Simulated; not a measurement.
# F6FeSn, PBE with spin-orbit coupling: a self-consistent calculation at fixed positions

Program: an electronic-structure code (development build), plane waves with its own PAW datasets. The cell is a known structure type with other elements put in, at an estimated volume. It was generated, and needn't be a real material.

## Input

Lengths are in Å, energies in eV and positions fractional. Keys for the starting density, mixing and convergence are left out.

```yaml
crystal:
  lattice:
    - [5.103329, 0.0, 0.0]
    - [-2.480126, 4.515053, 0.0]
    - [0.067479, -2.692634, 4.821744]
  atoms:
    - { symbol: F, position: [0.2508, 0.8537, 0.7367] }
    - { symbol: F, position: [0.7492, 0.1463, 0.2633] }
    - { symbol: F, position: [0.5758, 0.4399, 0.7232] }
    - { symbol: F, position: [0.4242, 0.5601, 0.2768] }
    - { symbol: F, position: [0.8644, 0.1243, 0.7376] }
    - { symbol: F, position: [0.1356, 0.8757, 0.2624] }
    - { symbol: Fe, position: [0.0, 0.0, 0.0], spin: 4, spin_axis: [-0.51596, 0.63177, -0.57849] }
    - { symbol: Sn, position: [0.5, 0.0, 0.5] }
kpoints:
  mp_grid: { grid: [4, 5, 4], shift: [0.5, 0.5, 0.5] }
magnetization:
  noncollinear: true
  spin_orbit: true
scf:
  occupations: { method: fermi_dirac }
hamiltonian:
  pseudopotentials: { kind: paw_fr }
  xc: pbe
basis:
  ecutwfc: 420
```

## Result

- Free energy: -15358.0865 eV per cell, -1919.7608 eV per atom (its zero depends on the PAW datasets)
- Energy extrapolated to zero smearing: -15358.0371 eV per cell
- Valence electrons: 72
- k-points at the start of the run: 40
- Spin: spinor wavefunctions
- Total spin moment of the cell: about (0.7, 1.2, -3.8) μB

Electrons near each atom are the smooth valence density's integral over a sphere (radii in Å: F 0.96, Fe 1.40, Sn 1.40). The spheres may overlap, only waves up to 11 Å⁻¹ are summed, and the values aren't ionic charges. The spin moments are the program's own, under a smooth weight round each atom that overlaps its neighbours', so an atom can show some of a neighbour's spin and they needn't add up to the total.

| Atom | Electrons | Spin moment (x, y, z), μB |
|---|---|---|
| F 1 | 6.76 | 0.03, 0.04, -0.14 |
| F 2 | 6.76 | 0.03, 0.04, -0.14 |
| F 3 | 6.76 | 0.01, 0.02, -0.05 |
| F 4 | 6.76 | 0.01, 0.02, -0.05 |
| F 5 | 6.76 | 0.03, 0.04, -0.14 |
| F 6 | 6.76 | 0.03, 0.04, -0.14 |
| Fe 7 | 15.06 | 0.61, 1.04, -3.28 |
| Sn 8 | 13.35 | 0.00, 0.01, -0.02 |

Long-wave Fourier components of the smooth valence density, as its integral over the cell times exp(-iG·r), in electrons:

| h k l | d, Å | Re | Im |
|---|---|---|---|
| 0 0 1 | 4.822 | -1.36 | 0.00 |
| 1 -1 0 | 4.235 | 0.45 | 0.00 |
| 0 1 -1 | 4.223 | 0.21 | 0.00 |
| 0 1 0 | 3.942 | 26.9 | 0.00 |
| 1 -1 1 | 3.746 | 25.4 | 0.00 |
| 1 0 -1 | 3.714 | 25.3 | 0.00 |
| 1 0 1 | 2.886 | 17.6 | 0.00 |
| 1 -1 -1 | 2.814 | 14.4 | 0.00 |
| 0 1 -2 | 2.734 | 14.8 | 0.00 |
| 1 1 -1 | 2.605 | 8.09 | 0.00 |
| 1 -2 1 | 2.572 | 0.75 | 0.00 |
| 2 -1 0 | 2.551 | 1.08 | 0.00 |
| 0 1 1 | 2.510 | 6.48 | 0.00 |
| 0 0 2 | 2.411 | -11.2 | 0.00 |

This state isn't known to be the ground state.
